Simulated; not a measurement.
# Co4Ta2, PBE: a self-consistent calculation at fixed positions

Program: an electronic-structure code (development build), plane waves with its own PAW datasets. The cell is strained, with displaced atoms. It was generated, and needn't be a real material.

## Input

Lengths are in Å, energies in eV and positions fractional. Keys for the starting density, mixing and convergence are left out.

```yaml
crystal:
  lattice:
    - [0.004974, 3.354498, 3.356952]
    - [3.348466, 0.005602, 3.356323]
    - [3.353298, 3.358701, 0.000771]
  atoms:
    - { symbol: Co, position: [0.616487, 0.618967, 0.635042] }
    - { symbol: Co, position: [0.135436, 0.637506, 0.608103] }
    - { symbol: Co, position: [0.620712, 0.600273, 0.139877] }
    - { symbol: Co, position: [0.645878, 0.09158, 0.648626] }
    - { symbol: Ta, position: [0.994573, 0.008224, 0.966964] }
    - { symbol: Ta, position: [0.203717, 0.277561, 0.24039] }
kpoints:
  mp_grid: { grid: [5, 5, 5], shift: [0.0, 0.5, 0.5] }
magnetization:
  spin_polarized: false
scf:
  occupations: { method: fermi_dirac }
  lower_state_search: "off"
hamiltonian:
  pseudopotentials: { kind: paw }
  xc: pbe
basis:
  ecutwfc: 420
```

## Result

- Free energy: -40370.2319 eV per cell, -6728.3720 eV per atom (its zero depends on the PAW datasets)
- Energy extrapolated to zero smearing: -40370.0877 eV per cell
- Valence electrons: 94
- k-points at the start of the run: 63
- Spin: not polarised

Electrons near each atom are the smooth valence density's integral over a sphere (radii in Å: Co 1.39, Ta 1.40). The spheres may overlap, only waves up to 11 Å⁻¹ are summed, and the values aren't ionic charges.

| Atom | Electrons |
|---|---|
| Co 1 | 17.22 |
| Co 2 | 17.30 |
| Co 3 | 17.23 |
| Co 4 | 17.28 |
| Ta 5 | 11.30 |
| Ta 6 | 11.33 |

Long-wave Fourier components of the smooth valence density, as its integral over the cell times exp(-iG·r), in electrons:

| h k l | d, Å | Re | Im |
|---|---|---|---|
| 1 1 1 | 3.876 | -13.6 | -9.46 |
| 0 0 1 | 3.875 | -10.9 | 13.2 |
| 1 0 0 | 3.868 | -9.10 | 11.9 |
| 0 1 0 | 3.867 | -12.1 | 12.2 |
| 1 1 0 | 3.356 | 4.57 | -0.92 |
| 1 0 1 | 3.354 | -3.23 | -0.31 |
| 0 1 1 | 3.348 | -1.66 | 1.97 |
| 1 1 2 | 2.373 | 8.54 | 1.74 |
| 2 1 1 | 2.373 | 8.52 | 2.49 |
| 0 1 -1 | 2.372 | 9.81 | -9.75 |
| 1 2 1 | 2.370 | 8.99 | -0.21 |
| 1 0 -1 | 2.370 | 9.29 | 2.28 |
| 1 -1 0 | 2.366 | 9.32 | 4.78 |
| 2 2 1 | 2.024 | 16.0 | -18.6 |

This state isn't known to be the ground state.
